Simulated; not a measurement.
# Sr2O3Ru, r2SCAN with spin-orbit coupling: a self-consistent calculation at fixed positions

Program: an electronic-structure code (development build), plane waves with its own PAW datasets. The cell is a known structure type with other elements put in, at an estimated volume. It was generated, and needn't be a real material.

## Input

Lengths are in Å, energies in eV and positions fractional. Keys for the starting density, mixing and convergence are left out.

```yaml
crystal:
  lattice:
    - [2.519372, 2.581207, 0.0]
    - [2.519372, -2.581207, 0.0]
    - [1.59442, 0.0, -11.273532]
  atoms:
    - { symbol: Sr, position: [0.433, 0.433, 0.728] }
    - { symbol: Sr, position: [0.567, 0.567, 0.272] }
    - { symbol: O, position: [0.0, 0.0, 0.657] }
    - { symbol: O, position: [0.0, 0.0, 0.343] }
    - { symbol: Ru, position: [0.0, 0.0, 0.5], spin: 2, spin_axis: [0.14004, 0.0, -0.99015] }
    - { symbol: O, position: [0.5, 0.5, 0.5] }
kpoints:
  mp_grid: { grid: [5, 5, 2], shift: [0.5, 0.5, 0.5] }
magnetization:
  noncollinear: true
  spin_orbit: true
scf:
  occupations: { method: fermi_dirac }
hamiltonian:
  pseudopotentials: { kind: paw_fr }
  xc: r2scan
basis:
  ecutwfc: 500
```

## Result

- Free energy: -14692.5532 eV per cell, -2448.7589 eV per atom (its zero depends on the PAW datasets)
- Energy extrapolated to zero smearing: -14692.5332 eV per cell
- Valence electrons: 54
- k-points at the start of the run: 15
- Spin: spinor wavefunctions
- Total spin moment of the cell: about (0.4, 0.0, -3.0) μB

Electrons near each atom are the smooth valence density's integral over a sphere (radii in Å: Sr 1.40, O 0.95, Ru 1.40). The spheres may overlap, only waves up to 11 Å⁻¹ are summed, and the values aren't ionic charges. The spin moments are the program's own, under a smooth weight round each atom that overlaps its neighbours', so an atom can show some of a neighbour's spin and they needn't add up to the total.

| Atom | Electrons | Spin moment (x, y, z), μB |
|---|---|---|
| Sr 1 | 8.03 | 0.00, 0.00, -0.02 |
| Sr 2 | 8.03 | 0.00, 0.00, -0.02 |
| O 3 | 5.80 | 0.06, 0.00, -0.40 |
| O 4 | 5.80 | 0.06, 0.00, -0.40 |
| Ru 5 | 15.56 | 0.29, 0.00, -2.03 |
| O 6 | 5.53 | 0.03, 0.00, -0.19 |

Long-wave Fourier components of the smooth valence density, as its integral over the cell times exp(-iG·r), in electrons:

| h k l | d, Å | Re | Im |
|---|---|---|---|
| 0 0 1 | 11.274 | -30.4 | 0.00 |
| 0 0 2 | 5.637 | 0.51 | 0.00 |
| 0 0 3 | 3.758 | -1.32 | 0.00 |
| 0 1 0 | 3.587 | 5.79 | 0.00 |
| 1 0 0 | 3.587 | 5.79 | 0.00 |
| 0 1 1 | 3.523 | -5.43 | 0.00 |
| 1 0 1 | 3.523 | -5.43 | 0.00 |
| 0 1 -1 | 3.323 | -13.7 | 0.00 |
| 1 0 -1 | 3.323 | -13.7 | 0.00 |
| 0 1 2 | 3.175 | 9.07 | 0.00 |
| 1 0 2 | 3.175 | 9.07 | 0.00 |
| 0 1 -2 | 2.897 | 10.1 | 0.00 |
| 1 0 -2 | 2.897 | 10.1 | 0.00 |
| 0 0 4 | 2.818 | 14.9 | 0.00 |

This state isn't known to be the ground state.
